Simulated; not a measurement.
# FeO3La, a composed functional: a self-consistent calculation at fixed positions

Program: an electronic-structure code (development build), plane waves with its own PAW datasets. The cell is strained, with displaced atoms. It was generated, and needn't be a real material.

## Input

Lengths are in Å, energies in eV and positions fractional. Keys for the starting density, mixing and convergence are left out.

```yaml
crystal:
  lattice:
    - [3.935509, 0.059993, -0.016271]
    - [0.059993, 4.022876, -0.001131]
    - [-0.016271, -0.001131, 3.886859]
  atoms:
    - { symbol: Fe, position: [0.444862, 0.511997, 0.445646], spin: 4.0 }
    - { symbol: O, position: [0.491652, 0.553386, 0.000839], spin: 0.0 }
    - { symbol: O, position: [0.955258, 0.486102, 0.511476], spin: 0.0 }
    - { symbol: O, position: [0.468802, 0.022835, 0.550246], spin: 0.0 }
    - { symbol: La, position: [0.99151, 0.050554, 0.976531], spin: 0.0 }
kpoints:
  mp_grid: { grid: [5, 5, 5], shift: [0, 0, 0] }
magnetization:
  spin_polarized: true
scf:
  occupations: { method: cold, width: 0.0288 }
hamiltonian:
  pseudopotentials: { kind: paw }
  xc:
    exchange: pbe
    correlation: pbe
    exx: { coeff: 0.252, omega: 0.14 }
basis:
  ecutwfc: 420
```

## Result

- Free energy: -12440.1304 eV per cell, -2488.0261 eV per atom (its zero depends on the PAW datasets)
- Energy extrapolated to zero smearing: -12440.1304 eV per cell
- Valence electrons: 45
- k-points at the start of the run: 63
- Spin: collinear
- Total spin moment of the cell: about 5.0 μB

Electrons near each atom are the smooth valence density's integral over a sphere (radii in Å: Fe 1.40, O 0.95, La 1.40). The spheres may overlap, only waves up to 11 Å⁻¹ are summed, and the values aren't ionic charges. The spin moments are the program's own, from other spheres that don't overlap.

| Atom | Electrons | Spin moment, μB |
|---|---|---|
| Fe 1 | 16.31 | 3.75 |
| O 2 | 5.79 | 0.26 |
| O 3 | 5.75 | 0.21 |
| O 4 | 5.73 | 0.21 |
| La 5 | 8.03 | -0.01 |

Long-wave Fourier components of the smooth valence density, as the integral over the cell of the density times exp(-iG·r), in electrons:

| h k l | d, Å | Re | Im |
|---|---|---|---|
| 0 1 0 | 4.021 | -12.1 | -0.39 |
| 1 0 0 | 3.934 | -11.5 | -3.84 |
| 0 0 1 | 3.887 | -11.2 | -1.41 |
| 1 1 0 | 2.856 | 9.66 | -1.12 |
| 0 1 -1 | 2.795 | 8.81 | -4.58 |
| 0 1 1 | 2.794 | 10.1 | 5.73 |
| 1 0 -1 | 2.776 | 9.49 | 0.08 |
| 1 -1 0 | 2.771 | 8.61 | 4.99 |
| 1 0 1 | 2.753 | 7.29 | 5.84 |
| 1 1 -1 | 2.308 | 2.95 | 1.66 |
| 1 1 1 | 2.294 | 5.02 | -6.61 |
| 1 -1 -1 | 2.262 | 2.41 | 4.24 |
| 1 -1 1 | 2.250 | 5.55 | -3.54 |
| 0 2 0 | 2.011 | 17.8 | -4.34 |

This state isn't known to be the ground state. A hybrid can settle in a wrong state on a partly filled d or f shell, so these values are doubtful.
